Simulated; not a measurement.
# K4Zn4Sb4, PBE: a self-consistent calculation at fixed positions

Program: an electronic-structure code (development build), plane waves with its own PAW datasets. The cell is strained, with displaced atoms. It was generated, and needn't be a real material.

## Input

Lengths are in Å, energies in eV and positions fractional. Keys for the starting density, mixing and convergence are left out.

```yaml
crystal:
  lattice:
    - [6.738243, 3.888488, 0.002834]
    - [-2.24843, 3.892556, -0.001749]
    - [4.498637, -0.003645, 10.396682]
  atoms:
    - { symbol: K, position: [0.993903, 0.973072, 0.000293] }
    - { symbol: K, position: [0.504637, 0.479275, 0.994758] }
    - { symbol: K, position: [0.238432, 0.742155, 0.500071] }
    - { symbol: K, position: [0.740815, 0.207911, 0.502029] }
    - { symbol: Zn, position: [0.305267, 0.377611, 0.748375] }
    - { symbol: Zn, position: [0.773198, 0.848784, 0.748378] }
    - { symbol: Zn, position: [0.19746, 0.125538, 0.242457] }
    - { symbol: Zn, position: [0.711624, 0.628746, 0.237691] }
    - { symbol: Sb, position: [0.041614, 0.592511, 0.250452] }
    - { symbol: Sb, position: [0.530992, 0.136404, 0.257059] }
    - { symbol: Sb, position: [0.476093, 0.90114, 0.750827] }
    - { symbol: Sb, position: [0.940189, 0.374487, 0.751876] }
kpoints:
  mp_grid: { grid: [3, 4, 2], shift: [0.5, 0.5, 0.5] }
magnetization:
  spin_polarized: false
scf:
  occupations: { method: fermi_dirac }
  lower_state_search: "off"
hamiltonian:
  pseudopotentials: { kind: paw }
  xc: pbe
basis:
  ecutwfc: 420
```

## Result

- Free energy: -45369.3843 eV per cell, -3780.7820 eV per atom (its zero depends on the PAW datasets)
- Energy extrapolated to zero smearing: -45369.3837 eV per cell
- Valence electrons: 144
- k-points at the start of the run: 12
- Spin: not polarised

Electrons near each atom are the smooth valence density's integral over a sphere (radii in Å: K 1.40, Zn 1.40, Sb 1.40). The spheres may overlap, only waves up to 11 Å⁻¹ are summed, and the values aren't ionic charges.

| Atom | Electrons |
|---|---|
| K 1 | 7.84 |
| K 2 | 7.85 |
| K 3 | 7.84 |
| K 4 | 7.85 |
| Zn 5 | 11.17 |
| Zn 6 | 11.48 |
| Zn 7 | 11.32 |
| Zn 8 | 11.24 |
| Sb 9 | 13.27 |
| Sb 10 | 13.22 |
| Sb 11 | 13.35 |
| Sb 12 | 13.21 |

Long-wave Fourier components of the smooth valence density, as the integral over the cell of the density times exp(-iG·r), in electrons:

| h k l | d, Å | Re | Im |
|---|---|---|---|
| 0 0 1 | 10.394 | 0.77 | 0.42 |
| 1 0 1 | 7.288 | -3.73 | -3.16 |
| 1 0 0 | 7.285 | -2.09 | 3.45 |
| 0 0 2 | 5.197 | -62.8 | -1.19 |
| 1 0 2 | 5.176 | 2.61 | -3.33 |
| 1 0 -1 | 5.173 | 4.30 | 4.42 |
| 0 1 -1 | 4.394 | -0.11 | -1.07 |
| 0 1 0 | 4.393 | -0.71 | -2.07 |
| 1 -1 1 | 3.893 | -11.3 | -3.58 |
| 1 1 0 | 3.892 | -20.6 | 3.28 |
| 2 0 1 | 3.890 | -15.8 | -0.22 |
| 0 1 -2 | 3.773 | 2.00 | 2.29 |
| 0 1 1 | 3.770 | -3.54 | 1.96 |
| 1 0 3 | 3.668 | 1.56 | 2.30 |

This state isn't known to be the ground state.
